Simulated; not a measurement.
# Ba2MnTeO6, PBE +U: a self-consistent calculation at fixed positions

Program: an electronic-structure code (development build), plane waves with its own PAW datasets. The cell is strained, with displaced atoms. It was generated, and needn't be a real material.

## Input

Lengths are in Å, energies in eV and positions fractional. Keys for the starting density, mixing and convergence are left out.

```yaml
crystal:
  lattice:
    - [-0.027156, 4.130068, 4.040371]
    - [4.122849, -0.019095, 4.032309]
    - [4.231978, 4.231136, -0.128224]
  atoms:
    - { symbol: Ba, position: [0.238301, 0.253122, 0.259462] }
    - { symbol: Ba, position: [0.749761, 0.735516, 0.725617] }
    - { symbol: Mn, position: [0.998636, 0.993437, 0.009905] }
    - { symbol: Te, position: [0.509361, 0.494951, 0.496697] }
    - { symbol: O, position: [0.739128, 0.254171, 0.271734] }
    - { symbol: O, position: [0.240751, 0.75046, 0.287357] }
    - { symbol: O, position: [0.264416, 0.751168, 0.741402] }
    - { symbol: O, position: [0.751645, 0.282107, 0.720608] }
    - { symbol: O, position: [0.253988, 0.268442, 0.747918] }
    - { symbol: O, position: [0.74719, 0.739904, 0.27029] }
kpoints:
  mp_grid: { grid: [4, 4, 4], shift: [0.0, 0.0, 0.5] }
magnetization:
  spin_polarized: true
scf:
  occupations: { method: fermi_dirac, width: 0.1306 }
hamiltonian:
  pseudopotentials: { kind: paw }
  xc: pbe
  hubbard:
    projectors: all-electron-ortho-atomic
    sites: [{ species: Mn, l: d, u_eff: 2.01 }]
basis:
  ecutwfc: 420
```

## Result

- Free energy: -26186.6064 eV per cell, -2618.6606 eV per atom (its zero depends on the PAW datasets)
- Energy extrapolated to zero smearing: -26186.5998 eV per cell
- Valence electrons: 87
- k-points at the start of the run: 32
- Spin: collinear
- Total spin moment of the cell: about 5.0 μB

Electrons near each atom are the smooth valence density's integral over a sphere (radii in Å: Ba 1.40, Mn 1.40, Te 1.40, O 0.95). The spheres may overlap, only waves up to 11 Å⁻¹ are summed, and the values aren't ionic charges. The spin moments are the program's own, from other spheres that don't overlap.

| Atom | Electrons | Spin moment, μB |
|---|---|---|
| Ba 1 | 7.38 | 0.00 |
| Ba 2 | 7.41 | 0.00 |
| Mn 3 | 14.12 | 4.03 |
| Te 4 | 14.88 | 0.03 |
| O 5 | 5.71 | 0.03 |
| O 6 | 5.68 | 0.04 |
| O 7 | 5.65 | 0.05 |
| O 8 | 5.71 | 0.04 |
| O 9 | 5.69 | 0.04 |
| O 10 | 5.72 | 0.04 |

Eigenvalues of the Hubbard occupation matrices (spin up; spin down):

- Mn 3 3d: 0.95 0.96 1.00 1.00 1.00; 0.04 0.05 0.05 0.09 0.10

Long-wave Fourier components of the smooth valence density, as the integral over the cell of the density times exp(-iG·r), in electrons:

| h k l | d, Å | Re | Im |
|---|---|---|---|
| 0 0 1 | 4.934 | -5.28 | -0.89 |
| 1 0 0 | 4.777 | 0.04 | 0.82 |
| 0 1 0 | 4.765 | -2.55 | 0.30 |
| 1 1 1 | 4.734 | 0.31 | 0.28 |
| 0 1 1 | 4.189 | 23.0 | -2.15 |
| 1 0 1 | 4.188 | 23.1 | -3.20 |
| 1 1 0 | 4.098 | 22.8 | -1.29 |
| 1 1 2 | 2.990 | 17.3 | 1.28 |
| 1 0 -1 | 2.978 | 16.8 | -0.39 |
| 0 1 -1 | 2.972 | 17.5 | 1.69 |
| 1 -1 0 | 2.934 | 16.8 | -2.12 |
| 2 1 1 | 2.888 | 16.3 | 1.18 |
| 1 2 1 | 2.883 | 16.2 | 1.45 |
| 0 1 2 | 2.564 | 1.33 | -0.92 |

This state isn't known to be the ground state.
